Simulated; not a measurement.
# BiTbAu, PBE: a self-consistent calculation at fixed positions

Program: an electronic-structure code (development build), plane waves with its own PAW datasets. The cell is a known structure type with other elements put in, then strained and with its atoms displaced. It was generated, and needn't be a real material.

## Input

Lengths are in Å, energies in eV and positions fractional. Keys for the starting density, mixing and convergence are left out.

```yaml
crystal:
  lattice:
    - [-0.000168, 3.362525, 3.34893]
    - [3.357951, 0.024059, 3.324703]
    - [3.399492, 3.379839, -0.017482]
  atoms:
    - { symbol: Bi, position: [0.987988, 0.964403, 0.029103] }
    - { symbol: Tb, position: [0.487496, 0.468095, 0.546356] }
    - { symbol: Au, position: [0.196392, 0.258593, 0.318205] }
kpoints:
  mp_grid: { grid: [5, 5, 5], shift: [0.5, 0.5, 0.0] }
magnetization:
  spin_polarized: false
scf:
  occupations: { method: fermi_dirac }
  lower_state_search: "off"
hamiltonian:
  pseudopotentials: { kind: paw }
  xc: pbe
basis:
  ecutwfc: 420
```

## Result

- Free energy: -35486.3736 eV per cell, -11828.7912 eV per atom (its zero depends on the PAW datasets)
- Energy extrapolated to zero smearing: -35485.9477 eV per cell
- Valence electrons: 53
- k-points at the start of the run: 63
- Spin: not polarised

Electrons near each atom are the smooth valence density's integral over a sphere (radii in Å: Bi 1.40, Tb 1.40, Au 1.40). The spheres may overlap, only waves up to 11 Å⁻¹ are summed, and the values aren't ionic charges.

| Atom | Electrons |
|---|---|
| Bi 1 | 13.00 |
| Tb 2 | 16.98 |
| Au 3 | 18.08 |

Long-wave Fourier components of the smooth valence density, as its integral over the cell times exp(-iG·r), in electrons:

| h k l | d, Å | Re | Im |
|---|---|---|---|
| 0 0 1 | 3.910 | -9.26 | -10.7 |
| 1 0 0 | 3.884 | 0.89 | -13.6 |
| 1 1 1 | 3.883 | -1.82 | 15.3 |
| 0 1 0 | 3.846 | -4.52 | -14.5 |
| 0 1 1 | 3.378 | 10.1 | 5.19 |
| 1 0 1 | 3.359 | 8.37 | -2.44 |
| 1 1 0 | 3.345 | 8.25 | 2.49 |
| 1 1 2 | 2.397 | 22.7 | -8.27 |
| 1 0 -1 | 2.392 | 21.2 | 11.3 |
| 2 1 1 | 2.373 | 24.0 | 3.45 |
| 0 1 -1 | 2.368 | 22.1 | 10.1 |
| 1 -1 0 | 2.368 | 23.5 | 1.46 |
| 1 2 1 | 2.362 | 23.6 | 1.88 |
| 0 1 2 | 2.048 | 2.80 | 6.73 |

This state isn't known to be the ground state.
